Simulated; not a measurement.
# ThSi2Mn2, a composed functional: a self-consistent calculation at fixed positions

Program: an electronic-structure code (development build), plane waves with its own PAW datasets. The cell is a known structure type with other elements put in, at an estimated volume. It was generated, and needn't be a real material.

## Input

Lengths are in Å, energies in eV and positions fractional. Keys for the starting density, mixing and convergence are left out.

```yaml
crystal:
  lattice:
    - [0.0, 3.996528, 0.0]
    - [3.996528, 0.0, 0.0]
    - [1.998264, 1.998264, -5.328704]
  atoms:
    - { symbol: Th, position: [0.0, 0.0, 0.0] }
    - { symbol: Si, position: [0.372, 0.372, 0.256] }
    - { symbol: Si, position: [0.628, 0.628, 0.744] }
    - { symbol: Mn, position: [0.75, 0.25, 0.5] }
    - { symbol: Mn, position: [0.25, 0.75, 0.5] }
kpoints:
  mp_grid: { grid: [3, 3, 2], shift: [0, 0, 0] }
magnetization:
  spin_polarized: false
scf:
  occupations: { method: fermi_dirac }
hamiltonian:
  pseudopotentials: { kind: paw }
  xc: { preset: r2scan0, exx: 0.229 }
basis:
  ecutwfc: 500
```

## Result

The hybrid ran on the mesh above. Its free energy and density were then corrected to a 5×5×4 mesh, by adding the change that an r2SCAN run showed between the two meshes.

- Free energy: -22322.5306 eV per cell, -4464.5061 eV per atom (its zero depends on the PAW datasets)
- Valence electrons: 50
- k-points at the start of the run: 8
- Spin: not polarised

Electrons near each atom are the smooth valence density's integral over a sphere (radii in Å: Th 1.40, Si 1.40, Mn 1.40). The spheres may overlap, only waves up to 11 Å⁻¹ are summed, and the values aren't ionic charges.

| Atom | Electrons |
|---|---|
| Th 1 | 8.44 |
| Si 2 | 3.74 |
| Si 3 | 3.74 |
| Mn 4 | 14.80 |
| Mn 5 | 14.80 |

Long-wave Fourier components of the smooth valence density, as its integral over the cell times exp(-iG·r), in electrons:

| h k l | d, Å | Re | Im |
|---|---|---|---|
| 0 0 1 | 5.329 | -18.7 | 0.00 |
| 0 1 0 | 3.742 | 3.04 | 0.00 |
| 0 1 1 | 3.742 | 3.04 | 0.00 |
| 1 0 0 | 3.742 | 3.04 | 0.00 |
| 1 0 1 | 3.742 | 3.04 | 0.00 |
| 1 1 1 | 2.826 | -14.9 | 0.00 |
| 1 -1 0 | 2.826 | -14.9 | 0.00 |
| 0 0 2 | 2.664 | 20.5 | 0.00 |
| 0 1 2 | 2.655 | 3.84 | 0.00 |
| 0 1 -1 | 2.655 | 3.85 | 0.00 |
| 1 0 2 | 2.655 | 3.84 | 0.00 |
| 1 0 -1 | 2.655 | 3.85 | 0.00 |
| 1 1 0 | 2.497 | 20.5 | 0.00 |
| 1 1 2 | 2.497 | 20.5 | 0.00 |

This state isn't known to be the ground state.
